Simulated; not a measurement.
# Pd3ErTl, r2SCAN: a self-consistent calculation at fixed positions

Program: an electronic-structure code (development build), plane waves with its own PAW datasets. The cell is a known structure type with other elements put in, at an estimated volume. It was generated, and needn't be a real material.

## Input

Lengths are in Å, energies in eV and positions fractional. Keys for the starting density, mixing and convergence are left out.

```yaml
crystal:
  lattice:
    - [4.459627, 0.0, 0.0]
    - [0.0, 4.459627, 0.0]
    - [0.0, 0.0, 4.459627]
  atoms:
    - { symbol: Pd, position: [0.0, 0.5, 0.5] }
    - { symbol: Pd, position: [0.5, 0.0, 0.5] }
    - { symbol: Pd, position: [0.5, 0.5, 0.0] }
    - { symbol: Er, position: [0.0, 0.0, 0.0] }
    - { symbol: Tl, position: [0.5, 0.5, 0.5] }
kpoints:
  mp_grid: { grid: [4, 4, 4], shift: [0.0, 0.0, 0.0] }
magnetization:
  spin_polarized: false
scf:
  occupations: { method: fermi_dirac }
  lower_state_search: standard
hamiltonian:
  pseudopotentials: { kind: paw }
  xc: r2scan
basis:
  ecutwfc: 500
```

## Result

- Free energy: -44506.8511 eV per cell, -8901.3702 eV per atom (its zero depends on the PAW datasets)
- Energy extrapolated to zero smearing: -44506.6232 eV per cell
- Valence electrons: 89
- k-points at the start of the run: 36 (the crystal's symmetry wasn't imposed)
- Spin: not polarised

Electrons near each atom are the smooth valence density's integral over a sphere (radii in Å: Pd 1.40, Er 1.40, Tl 1.40). The spheres may overlap, only waves up to 11 Å⁻¹ are summed, and the values aren't ionic charges.

| Atom | Electrons |
|---|---|
| Pd 1 | 17.94 |
| Pd 2 | 17.94 |
| Pd 3 | 17.94 |
| Er 4 | 19.86 |
| Tl 5 | 13.07 |

Long-wave Fourier components of the smooth valence density, as its integral over the cell times exp(-iG·r), in electrons:

| h k l | d, Å | Re | Im |
|---|---|---|---|
| 0 0 1 | 4.460 | -6.48 | 0.00 |
| 0 1 0 | 4.460 | -6.48 | 0.00 |
| 1 0 0 | 4.460 | -6.48 | 0.00 |
| 0 1 1 | 3.153 | 10.0 | 0.00 |
| 0 1 -1 | 3.153 | 10.0 | 0.00 |
| 1 0 1 | 3.153 | 10.0 | 0.00 |
| 1 0 -1 | 3.153 | 10.0 | 0.00 |
| 1 1 0 | 3.153 | 10.0 | 0.00 |
| 1 -1 0 | 3.153 | 10.0 | 0.00 |
| 1 1 1 | 2.575 | 37.9 | 0.00 |
| 1 1 -1 | 2.575 | 37.9 | 0.00 |
| 1 -1 1 | 2.575 | 37.9 | 0.00 |
| 1 -1 -1 | 2.575 | 37.9 | 0.00 |
| 0 0 2 | 2.230 | 42.1 | 0.00 |

This state isn't known to be the ground state.
